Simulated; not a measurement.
# O4S4La4Cu4, PBE +U: a self-consistent calculation at fixed positions

Program: an electronic-structure code (development build), plane waves with its own PAW datasets. The cell matches entry 1532334 of the Crystallography Open Database, at 1.020 times its volume per atom.

## Input

Lengths are in Å, energies in eV and positions fractional. Keys for the starting density, mixing and convergence are left out.

```yaml
crystal:
  lattice:
    - [8.04666749, 0.0, 0.0]
    - [0.0, 4.02333375, 0.0]
    - [0.0, 0.0, 8.5751551]
  atoms:
    - { symbol: O, position: [0.125, 0.75, 0.0] }
    - { symbol: O, position: [0.625, 0.75, 0.0] }
    - { symbol: O, position: [0.375, 0.25, 0.0] }
    - { symbol: O, position: [0.875, 0.25, 0.0] }
    - { symbol: S, position: [0.125, 0.25, 0.661] }
    - { symbol: S, position: [0.625, 0.25, 0.661] }
    - { symbol: S, position: [0.375, 0.75, 0.339] }
    - { symbol: S, position: [0.875, 0.75, 0.339] }
    - { symbol: La, position: [0.125, 0.25, 0.1478] }
    - { symbol: La, position: [0.625, 0.25, 0.1478] }
    - { symbol: La, position: [0.375, 0.75, 0.8522] }
    - { symbol: La, position: [0.875, 0.75, 0.8522] }
    - { symbol: Cu, position: [0.125, 0.75, 0.5] }
    - { symbol: Cu, position: [0.625, 0.75, 0.5] }
    - { symbol: Cu, position: [0.375, 0.25, 0.5] }
    - { symbol: Cu, position: [0.875, 0.25, 0.5] }
kpoints:
  mp_grid: { grid: [3, 5, 2], shift: [0.5, 0.0, 0.5] }
magnetization:
  spin_polarized: false
scf:
  occupations: { method: gaussian, width: 0.047 }
hamiltonian:
  pseudopotentials: { kind: paw }
  xc: pbe
  hubbard:
    projectors: all-electron-ortho-atomic
    sites: [{ species: Cu, l: d, u_eff: 6.8 }]
basis:
  ecutwfc: 420
```

## Result

- Free energy: -57399.9196 eV per cell, -3587.4950 eV per atom (its zero depends on the PAW datasets)
- Energy extrapolated to zero smearing: -57399.9196 eV per cell
- Valence electrons: 168
- k-points at the start of the run: 6
- Spin: not polarised

Electrons near each atom are the smooth valence density's integral over a sphere (radii in Å: O 0.95, S 1.32, La 1.40, Cu 1.40). The spheres may overlap, only waves up to 11 Å⁻¹ are summed, and the values aren't ionic charges.

| Atom | Electrons |
|---|---|
| O 1 | 5.71 |
| O 2 | 5.71 |
| O 3 | 5.71 |
| O 4 | 5.71 |
| S 5 | 5.41 |
| S 6 | 5.41 |
| S 7 | 5.41 |
| S 8 | 5.41 |
| La 9 | 8.28 |
| La 10 | 8.28 |
| La 11 | 8.28 |
| La 12 | 8.28 |
| Cu 13 | 18.51 |
| Cu 14 | 18.51 |
| Cu 15 | 18.51 |
| Cu 16 | 18.51 |

Eigenvalues of the Hubbard occupation matrices (for one spin):

- Cu 13 3d: 0.99 0.99 0.99 0.99 0.99
- Cu 14 3d: 0.99 0.99 0.99 0.99 0.99
- Cu 15 3d: 0.99 0.99 0.99 0.99 0.99
- Cu 16 3d: 0.99 0.99 0.99 0.99 0.99

Long-wave Fourier components of the smooth valence density, as its integral over the cell times exp(-iG·r), in electrons:

| h k l | d, Å | Re | Im |
|---|---|---|---|
| 0 0 1 | 8.575 | -38.6 | 0.00 |
| 0 0 2 | 4.288 | 73.2 | 0.00 |
| 0 1 1 | 3.642 | -5.18 | 0.00 |
| 0 1 -1 | 3.642 | 5.18 | 0.00 |
| 2 0 1 | 3.642 | -5.19 | 0.00 |
| 2 0 -1 | 3.642 | 5.19 | 0.00 |
| 0 1 2 | 2.934 | -24.1 | 0.00 |
| 0 1 -2 | 2.934 | 24.1 | 0.00 |
| 2 0 2 | 2.934 | -24.0 | 0.00 |
| 2 0 -2 | 2.934 | 24.0 | 0.00 |
| 0 0 3 | 2.858 | -44.0 | 0.00 |
| 2 1 0 | 2.845 | 50.4 | 0.00 |
| 2 -1 0 | 2.845 | -50.4 | 0.00 |
| 2 1 1 | 2.700 | -42.2 | 0.00 |

This state isn't known to be the ground state.
